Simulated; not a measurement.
# P2Mn6C2Br4Be2, PBEsol: a self-consistent calculation at fixed positions

Program: an electronic-structure code (development build), plane waves with its own PAW datasets. The cell is a stack of two films. It was generated, and needn't be a real material.

## Input

Lengths are in Å, energies in eV and positions fractional. Keys for the starting density, mixing and convergence are left out.

```yaml
crystal:
  lattice:
    - [5.510018, 0.000161, 0.054657]
    - [0.000162, 5.538012, 0.023466]
    - [0.094243, 0.040365, 9.001779]
  atoms:
    - { symbol: P, position: [0.595035, 0.128954, 0.289389] }
    - { symbol: P, position: [0.106098, 0.631263, 0.311745] }
    - { symbol: Mn, position: [0.304587, 0.865003, 0.100293], spin: 4.5 }
    - { symbol: Mn, position: [0.816733, 0.932342, 0.110395], spin: 4.5 }
    - { symbol: Mn, position: [0.930796, 0.430176, 0.114093], spin: 4.5 }
    - { symbol: Mn, position: [0.403862, 0.328711, 0.108146], spin: 4.5 }
    - { symbol: C, position: [0.623308, 0.661555, 0.090314] }
    - { symbol: C, position: [0.109189, 0.097171, 0.101544] }
    - { symbol: Mn, position: [0.11193, 0.114473, 0.295923], spin: 4.5 }
    - { symbol: Mn, position: [0.613145, 0.633111, 0.334291], spin: 4.5 }
    - { symbol: Br, position: [0.602929, 0.377962, 0.83438] }
    - { symbol: Br, position: [0.602102, 0.940434, 0.584329] }
    - { symbol: Br, position: [0.100865, 0.384206, 0.569045] }
    - { symbol: Br, position: [0.074206, 0.977735, 0.830061] }
    - { symbol: Be, position: [0.853795, 0.203599, 0.718231] }
    - { symbol: Be, position: [0.351179, 0.224438, 0.698277] }
kpoints:
  mp_grid: { grid: [3, 3, 2], shift: [0.0, 0.5, 0.0] }
magnetization:
  spin_polarized: true
scf:
  occupations: { method: fermi_dirac }
hamiltonian:
  pseudopotentials: { kind: paw }
  xc: pbesol
basis:
  ecutwfc: 420
```

## Result

- Free energy: -36308.8128 eV per cell, -2269.3008 eV per atom (its zero depends on the PAW datasets)
- Energy extrapolated to zero smearing: -36308.6617 eV per cell
- Valence electrons: 140
- k-points at the start of the run: 10
- Spin: collinear
- Total spin moment of the cell: about 4.8 μB

Electrons near each atom are the smooth valence density's integral over a sphere (radii in Å: P 1.39, Mn 1.40, C 1.06, Br 1.40, Be 1.31). The spheres may overlap, only waves up to 11 Å⁻¹ are summed, and the values aren't ionic charges. The spin moments are the program's own, from other spheres that don't overlap.

| Atom | Electrons | Spin moment, μB |
|---|---|---|
| P 1 | 4.67 | -0.02 |
| P 2 | 4.52 | -0.03 |
| Mn 3 | 15.26 | 1.61 |
| Mn 4 | 15.30 | 1.54 |
| Mn 5 | 14.62 | -2.64 |
| Mn 6 | 14.74 | -2.43 |
| C 7 | 3.79 | -0.05 |
| C 8 | 4.52 | -0.06 |
| Mn 9 | 14.92 | 2.13 |
| Mn 10 | 14.07 | 3.45 |
| Br 11 | 6.32 | -0.01 |
| Br 12 | 6.14 | 0.01 |
| Br 13 | 6.29 | 0.00 |
| Br 14 | 6.25 | 0.01 |
| Be 15 | 2.67 | 0.01 |
| Be 16 | 2.36 | 0.00 |

Long-wave Fourier components of the smooth valence density, as its integral over the cell times exp(-iG·r), in electrons:

| h k l | d, Å | Re | Im |
|---|---|---|---|
| 0 0 1 | 9.000 | 30.8 | -54.7 |
| 0 1 0 | 5.538 | 7.92 | -6.85 |
| 1 0 0 | 5.509 | 2.76 | -1.41 |
| 1 0 1 | 4.742 | 0.52 | -5.58 |
| 0 1 1 | 4.735 | 8.27 | -3.46 |
| 0 1 -1 | 4.698 | 1.12 | -1.16 |
| 1 0 -1 | 4.657 | 5.33 | -0.32 |
| 0 0 2 | 4.500 | -10.6 | -34.3 |
| 1 -1 0 | 3.906 | 21.6 | 0.48 |
| 1 1 0 | 3.905 | -1.79 | -19.6 |
| 1 1 1 | 3.610 | -8.40 | 8.89 |
| 1 -1 1 | 3.594 | 0.14 | -25.9 |
| 1 -1 -1 | 3.572 | -3.02 | 5.00 |
| 1 1 -1 | 3.556 | 23.4 | 1.00 |

This state isn't known to be the ground state.
